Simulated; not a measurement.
# Ge2Zn2Cl4O8, PBE: a self-consistent calculation at fixed positions

Program: an electronic-structure code (development build), plane waves with its own PAW datasets. The cell is a known structure type with other elements put in, at an estimated volume. It was generated, and needn't be a real material.

## Input

Lengths are in Å, energies in eV and positions fractional. Keys for the starting density, mixing and convergence are left out.

```yaml
crystal:
  lattice:
    - [7.311165, 0.0, 0.0]
    - [0.0, 5.704927, 0.0]
    - [0.006275, 0.0, 5.445328]
  atoms:
    - { symbol: Ge, position: [0.2471, 0.68457, 0.0045] }
    - { symbol: Ge, position: [0.7471, 0.31543, 0.5045] }
    - { symbol: Zn, position: [0.0, 0.18611, 0.0] }
    - { symbol: Zn, position: [0.5, 0.81389, 0.5] }
    - { symbol: Cl, position: [0.2504, 0.3202, 0.4891] }
    - { symbol: Cl, position: [0.7504, 0.6798, 0.9891] }
    - { symbol: Cl, position: [0.9953, 0.8197, 0.4915] }
    - { symbol: Cl, position: [0.4953, 0.1803, 0.9915] }
    - { symbol: O, position: [0.222, 0.3841, 0.9235] }
    - { symbol: O, position: [0.722, 0.6159, 0.4235] }
    - { symbol: O, position: [0.2741, 0.7067, 0.33] }
    - { symbol: O, position: [0.7741, 0.2933, 0.83] }
    - { symbol: O, position: [0.0473, 0.8465, 0.9205] }
    - { symbol: O, position: [0.5473, 0.1535, 0.4205] }
    - { symbol: O, position: [0.4515, 0.7933, 0.8629] }
    - { symbol: O, position: [0.9515, 0.2067, 0.3629] }
kpoints:
  mp_grid: { grid: [3, 3, 4], shift: [0.5, 0.5, 0.5] }
magnetization:
  spin_polarized: false
scf:
  occupations: { method: fermi_dirac }
  lower_state_search: "off"
hamiltonian:
  pseudopotentials: { kind: paw }
  xc: pbe
basis:
  ecutwfc: 420
```

## Result

- Free energy: -24069.0282 eV per cell, -1504.3143 eV per atom (its zero depends on the PAW datasets)
- Energy extrapolated to zero smearing: -24068.6698 eV per cell
- Valence electrons: 128
- k-points at the start of the run: 12
- Spin: not polarised

Electrons near each atom are the smooth valence density's integral over a sphere (radii in Å: Ge 1.40, Zn 1.40, Cl 1.28, O 0.95). The spheres may overlap, only waves up to 11 Å⁻¹ are summed, and the values aren't ionic charges.

| Atom | Electrons |
|---|---|
| Ge 1 | 14.59 |
| Ge 2 | 14.59 |
| Zn 3 | 11.49 |
| Zn 4 | 11.49 |
| Cl 5 | 5.94 |
| Cl 6 | 5.94 |
| Cl 7 | 5.93 |
| Cl 8 | 5.93 |
| O 9 | 5.61 |
| O 10 | 5.61 |
| O 11 | 5.62 |
| O 12 | 5.62 |
| O 13 | 5.60 |
| O 14 | 5.60 |
| O 15 | 5.60 |
| O 16 | 5.60 |

Long-wave Fourier components of the smooth valence density, as its integral over the cell times exp(-iG·r), in electrons:

| h k l | d, Å | Re | Im |
|---|---|---|---|
| 0 1 0 | 5.705 | -3.46 | 0.00 |
| 1 1 0 | 4.498 | 20.0 | -12.8 |
| 1 -1 0 | 4.498 | -20.0 | 12.8 |
| 1 0 1 | 4.370 | 13.0 | -22.7 |
| 1 0 -1 | 4.365 | 16.5 | -20.5 |
| 0 1 1 | 3.939 | 0.72 | 5.36 |
| 0 1 -1 | 3.939 | -0.72 | 5.36 |
| 2 0 0 | 3.656 | -5.00 | -0.51 |
| 1 1 1 | 3.469 | 5.89 | 7.24 |
| 1 -1 1 | 3.469 | 5.89 | 7.24 |
| 1 1 -1 | 3.466 | 4.30 | 8.14 |
| 1 -1 -1 | 3.466 | 4.30 | 8.14 |
| 2 1 0 | 3.078 | 35.2 | 0.56 |
| 2 -1 0 | 3.078 | 35.2 | 0.56 |

This state isn't known to be the ground state.
